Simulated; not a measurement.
# CuFeF5, PBE with spin-orbit coupling: a self-consistent calculation at fixed positions

Program: an electronic-structure code (development build), plane waves with its own PAW datasets. The cell is a known structure type with other elements put in, at an estimated volume. It was generated, and needn't be a real material.

## Input

Lengths are in Å, energies in eV and positions fractional. Keys for the starting density, mixing and convergence are left out.

```yaml
crystal:
  lattice:
    - [0.0, 0.0, 3.462015]
    - [3.550935, -2.991521, 1.731008]
    - [3.550935, 2.991521, -1.731008]
  atoms:
    - { symbol: Cu, position: [0.0, 0.0, 0.0], spin: 1, spin_axis: [0.7166, 0.6037, -0.34933] }
    - { symbol: Fe, position: [0.0, 0.5, 0.5], spin: 4, spin_axis: [0.7166, 0.6037, -0.34933] }
    - { symbol: F, position: [0.0, 0.74, 0.74] }
    - { symbol: F, position: [0.0, 0.26, 0.26] }
    - { symbol: F, position: [0.5, 0.5, 0.5] }
    - { symbol: F, position: [0.71, 0.79, 0.21] }
    - { symbol: F, position: [0.29, 0.21, 0.79] }
kpoints:
  mp_grid: { grid: [6, 4, 4], shift: [0.5, 0.5, 0.5] }
magnetization:
  noncollinear: true
  spin_orbit: true
scf:
  occupations: { method: gaussian, width: 0.025 }
hamiltonian:
  pseudopotentials: { kind: paw_fr }
  xc: pbe
basis:
  ecutwfc: 420
```

## Result

- Free energy: -15144.9644 eV per cell, -2163.5663 eV per atom (its zero depends on the PAW datasets)
- Energy extrapolated to zero smearing: -15144.9637 eV per cell
- Valence electrons: 70
- k-points at the start of the run: 48
- Spin: spinor wavefunctions
- Total spin moment of the cell: about (0.0, 0.1, -2.5) μB

Electrons near each atom are the smooth valence density's integral over a sphere (radii in Å: Cu 1.40, Fe 1.40, F 0.96). The spheres may overlap, only waves up to 11 Å⁻¹ are summed, and the values aren't ionic charges. The spin moments are the program's own, under a smooth weight round each atom that overlaps its neighbours', so an atom can show some of a neighbour's spin and they needn't add up to the total.

| Atom | Electrons | Spin moment (x, y, z), μB |
|---|---|---|
| Cu 1 | 18.96 | 0.00, 0.01, -0.20 |
| Fe 2 | 19.33 | 0.00, 0.03, -1.93 |
| F 3 | 6.83 | 0.00, 0.01, -0.29 |
| F 4 | 6.83 | 0.00, 0.01, -0.29 |
| F 5 | 6.88 | 0.00, 0.01, -0.44 |
| F 6 | 6.79 | 0.00, 0.00, -0.24 |
| F 7 | 6.79 | 0.00, 0.00, -0.24 |

Long-wave Fourier components of the smooth valence density, as its integral over the cell times exp(-iG·r), in electrons:

| h k l | d, Å | Re | Im |
|---|---|---|---|
| 0 0 1 | 4.576 | -0.70 | 0.00 |
| 0 1 0 | 4.576 | -0.70 | 0.00 |
| 0 1 1 | 3.551 | 33.4 | 0.00 |
| 1 0 -1 | 3.112 | -2.94 | 0.00 |
| 1 1 0 | 3.112 | -2.94 | 0.00 |
| 1 1 -1 | 2.997 | 28.4 | 0.00 |
| 1 0 0 | 2.997 | 28.4 | 0.00 |
| 0 1 -1 | 2.991 | 32.4 | 0.00 |
| 1 0 -2 | 2.290 | 6.22 | 0.00 |
| 1 2 0 | 2.290 | 6.22 | 0.00 |
| 1 1 1 | 2.290 | 6.22 | 0.00 |
| 1 -1 -1 | 2.290 | 6.22 | 0.00 |
| 0 0 2 | 2.288 | 9.57 | 0.00 |
| 0 2 0 | 2.288 | 9.57 | 0.00 |

This state isn't known to be the ground state.
